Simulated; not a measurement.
# HfFeO2, r2SCANh: a self-consistent calculation at fixed positions

Program: an electronic-structure code (development build), plane waves with its own PAW datasets. The cell is a known structure type with other elements put in, at an estimated volume. It was generated, and needn't be a real material.

## Input

Lengths are in Å, energies in eV and positions fractional. Keys for the starting density, mixing and convergence are left out.

```yaml
crystal:
  lattice:
    - [3.7076, 0.0, 0.0]
    - [0.0, 3.7076, 0.0]
    - [0.0, 0.0, 3.228008]
  atoms:
    - { symbol: Hf, position: [0.5, 0.5, 0.5] }
    - { symbol: Fe, position: [0.0, 0.0, 0.0] }
    - { symbol: O, position: [0.5, 0.0, 0.0] }
    - { symbol: O, position: [0.0, 0.5, 0.0] }
kpoints:
  mp_grid: { grid: [3, 3, 4], shift: [0, 0, 0] }
magnetization:
  spin_polarized: false
scf:
  occupations: { method: fermi_dirac }
hamiltonian:
  pseudopotentials: { kind: paw }
  xc: r2scanh
basis:
  ecutwfc: 500
```

## Result

The hybrid ran on the mesh above. Its free energy and density were then corrected to a 5×5×6 mesh, by adding the change that an r2SCAN run showed between the two meshes.

- Free energy: -21353.6533 eV per cell, -5338.4133 eV per atom (its zero depends on the PAW datasets)
- Valence electrons: 54
- k-points at the start of the run: 9
- Spin: not polarised

Electrons near each atom are the smooth valence density's integral over a sphere (radii in Å: Hf 1.40, Fe 1.40, O 0.95). The spheres may overlap, only waves up to 11 Å⁻¹ are summed, and the values aren't ionic charges.

| Atom | Electrons |
|---|---|
| Hf 1 | 23.70 |
| Fe 2 | 17.11 |
| O 3 | 5.83 |
| O 4 | 5.83 |

Long-wave Fourier components of the smooth valence density, as its integral over the cell times exp(-iG·r), in electrons:

| h k l | d, Å | Re | Im |
|---|---|---|---|
| 0 1 0 | 3.708 | -6.67 | 0.00 |
| 1 0 0 | 3.708 | -6.67 | 0.00 |
| 0 0 1 | 3.228 | 3.07 | 0.00 |
| 1 1 0 | 2.622 | 18.3 | 0.00 |
| 1 -1 0 | 2.622 | 18.3 | 0.00 |
| 0 1 1 | 2.435 | 24.7 | 0.00 |
| 0 1 -1 | 2.435 | 24.7 | 0.00 |
| 1 0 1 | 2.435 | 24.7 | 0.00 |
| 1 0 -1 | 2.435 | 24.7 | 0.00 |
| 1 1 1 | 2.035 | -10.0 | 0.00 |
| 1 1 -1 | 2.035 | -10.0 | 0.00 |
| 1 -1 1 | 2.035 | -10.0 | 0.00 |
| 1 -1 -1 | 2.035 | -10.0 | 0.00 |
| 0 2 0 | 1.854 | 24.3 | 0.00 |

This state isn't known to be the ground state.
